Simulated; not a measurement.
# Li4Zn2Sn2Se8, PBEsol: a self-consistent calculation at fixed positions

Program: an electronic-structure code (development build), plane waves with its own PAW datasets. The cell is a known structure type with other elements put in, at an estimated volume, with no exact symmetry. It was generated, and needn't be a real material.

## Input

Lengths are in Å, energies in eV and positions fractional. Keys for the starting density, mixing and convergence are left out.

```yaml
crystal:
  lattice:
    - [6.75271327, 0.04299528, -0.08499211]
    - [0.04501221, 7.18657459, 0.07868366]
    - [-0.11626969, 0.09449939, 8.66842295]
  atoms:
    - { symbol: Li, position: [0.042922, 0.871913, 0.890266] }
    - { symbol: Li, position: [0.550122, 0.150533, 0.392241] }
    - { symbol: Li, position: [0.552415, 0.712146, 0.094823] }
    - { symbol: Li, position: [0.050269, 0.32025, 0.643049] }
    - { symbol: Zn, position: [0.524141, 0.656707, 0.641438] }
    - { symbol: Zn, position: [0.031653, 0.287648, 0.144158] }
    - { symbol: Sn, position: [0.982924, 0.82135, 0.37473] }
    - { symbol: Sn, position: [0.505266, 0.166928, 0.912411] }
    - { symbol: Se, position: [0.669268, 0.344901, 0.639356] }
    - { symbol: Se, position: [0.090473, 0.65651, 0.181199] }
    - { symbol: Se, position: [0.643546, 0.877826, 0.87851] }
    - { symbol: Se, position: [0.178365, 0.145654, 0.393028] }
    - { symbol: Se, position: [0.665763, 0.830213, 0.440051] }
    - { symbol: Se, position: [0.160458, 0.183218, 0.933318] }
    - { symbol: Se, position: [0.09776, 0.68766, 0.629563] }
    - { symbol: Se, position: [0.650411, 0.331411, 0.158885] }
kpoints:
  mp_grid: { grid: [3, 3, 2], shift: [0.5, 0.5, 0.0] }
magnetization:
  spin_polarized: false
scf:
  occupations: { method: fermi_dirac }
  lower_state_search: "off"
hamiltonian:
  pseudopotentials: { kind: paw }
  xc: pbesol
basis:
  ecutwfc: 420
```

## Result

- Free energy: -62674.7676 eV per cell, -3917.1730 eV per atom (its zero depends on the PAW datasets)
- Energy extrapolated to zero smearing: -62674.7672 eV per cell
- Valence electrons: 192
- k-points at the start of the run: 10
- Spin: not polarised

Electrons near each atom are the smooth valence density's integral over a sphere (radii in Å: Li 1.40, Zn 1.40, Sn 1.40, Se 1.40). The spheres may overlap, only waves up to 11 Å⁻¹ are summed, and the values aren't ionic charges.

| Atom | Electrons |
|---|---|
| Li 1 | 2.62 |
| Li 2 | 2.83 |
| Li 3 | 2.57 |
| Li 4 | 2.59 |
| Zn 5 | 11.12 |
| Zn 6 | 11.34 |
| Sn 7 | 12.74 |
| Sn 8 | 12.43 |
| Se 9 | 14.94 |
| Se 10 | 15.24 |
| Se 11 | 15.21 |
| Se 12 | 14.99 |
| Se 13 | 15.34 |
| Se 14 | 15.33 |
| Se 15 | 15.01 |
| Se 16 | 14.96 |

Long-wave Fourier components of the smooth valence density, as the integral over the cell of the density times exp(-iG·r), in electrons:

| h k l | d, Å | Re | Im |
|---|---|---|---|
| 0 0 1 | 8.665 | -4.64 | -4.13 |
| 0 1 0 | 7.185 | 7.85 | -2.32 |
| 1 0 0 | 6.750 | 6.31 | 8.27 |
| 0 1 1 | 5.592 | -0.70 | -31.2 |
| 0 1 -1 | 5.472 | 11.0 | -32.9 |
| 1 0 -1 | 5.394 | 2.27 | 22.7 |
| 1 0 1 | 5.259 | -12.5 | -35.0 |
| 1 1 0 | 4.952 | -13.1 | 6.25 |
| 1 -1 0 | 4.888 | 5.82 | -13.0 |
| 0 0 2 | 4.332 | 6.27 | -2.88 |
| 1 -1 -1 | 4.321 | -1.83 | 7.97 |
| 1 1 -1 | 4.307 | -14.8 | -1.63 |
| 1 1 1 | 4.292 | -8.41 | -1.51 |
| 1 -1 1 | 4.197 | -17.2 | 4.41 |

This state isn't known to be the ground state.
